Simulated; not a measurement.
# O2Cu8P6, PBE: a self-consistent calculation at fixed positions

Program: an electronic-structure code (development build), plane waves with its own PAW datasets. The cell is a slab in vacuum. It was generated, and needn't be a real material.

## Input

Lengths are in Å, energies in eV and positions fractional. Keys for the starting density, mixing and convergence are left out.

```yaml
crystal:
  lattice:
    - [7.79213, 0.0, 0.0]
    - [3.971789, 7.866321, 0.0]
    - [0.0, 0.0, 20.0385588]
  atoms:
    - { symbol: O, position: [0.412595, 0.079607, 0.49137489] }
    - { symbol: O, position: [0.905697, 0.110867, 0.48674066] }
    - { symbol: Cu, position: [0.726652, 0.461025, 0.52174878] }
    - { symbol: Cu, position: [0.508922, 0.350042, 0.43038753] }
    - { symbol: Cu, position: [0.227257, 0.456386, 0.5070198] }
    - { symbol: Cu, position: [0.053151, 0.344811, 0.43150391] }
    - { symbol: Cu, position: [0.267441, 0.8448, 0.54496068] }
    - { symbol: Cu, position: [0.089187, 0.729871, 0.46242459] }
    - { symbol: Cu, position: [0.794317, 0.850705, 0.538506] }
    - { symbol: Cu, position: [0.59831, 0.700427, 0.45517459] }
    - { symbol: P, position: [0.04183, 0.330761, 0.54805723] }
    - { symbol: P, position: [0.547693, 0.324517, 0.54495335] }
    - { symbol: P, position: [0.280849, 0.846823, 0.4241822] }
    - { symbol: P, position: [0.770377, 0.865877, 0.4279714] }
    - { symbol: P, position: [0.581692, 0.74047, 0.56781974] }
    - { symbol: P, position: [0.110473, 0.695421, 0.5758178] }
kpoints:
  mp_grid: { grid: [3, 3, 1], shift: [0.0, 0.0, 0.0] }
magnetization:
  spin_polarized: false
scf:
  occupations: { method: fermi_dirac }
  lower_state_search: "off"
hamiltonian:
  pseudopotentials: { kind: paw }
  xc: pbe
efield:
  axis: 3
  dipole_correction: true
  amplitude: 0.187
basis:
  ecutwfc: 420
```

## Result

- Free energy: -58651.8195 eV per cell, -3665.7387 eV per atom (its zero depends on the PAW datasets)
- Energy extrapolated to zero smearing: -58651.6141 eV per cell
- Valence electrons: 194
- k-points at the start of the run: 5
- Spin: not polarised

Electrons near each atom are the smooth valence density's integral over a sphere (radii in Å: O 0.95, Cu 1.40, P 1.39). The spheres may overlap, only waves up to 11 Å⁻¹ are summed, and the values aren't ionic charges.

| Atom | Electrons |
|---|---|
| O 1 | 5.21 |
| O 2 | 5.22 |
| Cu 3 | 18.73 |
| Cu 4 | 18.13 |
| Cu 5 | 18.78 |
| Cu 6 | 18.10 |
| Cu 7 | 18.57 |
| Cu 8 | 18.80 |
| Cu 9 | 18.57 |
| Cu 10 | 18.64 |
| P 11 | 4.18 |
| P 12 | 4.17 |
| P 13 | 4.19 |
| P 14 | 4.22 |
| P 15 | 4.40 |
| P 16 | 4.46 |

Long-wave Fourier components of the smooth valence density, as its integral over the cell times exp(-iG·r), in electrons:

| h k l | d, Å | Re | Im |
|---|---|---|---|
| 0 0 1 | 20.039 | -183 | -10.5 |
| 0 0 2 | 10.019 | 154 | 18.1 |
| 0 1 0 | 7.866 | -33.5 | 27.0 |
| 0 1 1 | 7.322 | 22.9 | -18.0 |
| 0 1 -1 | 7.322 | 40.9 | -34.1 |
| 1 1 0 | 7.009 | 1.11 | 4.17 |
| 1 0 0 | 6.956 | 1.73 | -4.84 |
| 0 0 3 | 6.679 | -114 | -21.0 |
| 1 1 1 | 6.616 | 0.55 | -1.91 |
| 1 1 -1 | 6.616 | -2.60 | -6.39 |
| 1 0 1 | 6.571 | -3.71 | 5.77 |
| 1 0 -1 | 6.571 | -0.20 | 2.87 |
| 0 1 2 | 6.187 | -11.5 | 8.56 |
| 0 1 -2 | 6.187 | -43.2 | 38.3 |

This state isn't known to be the ground state.
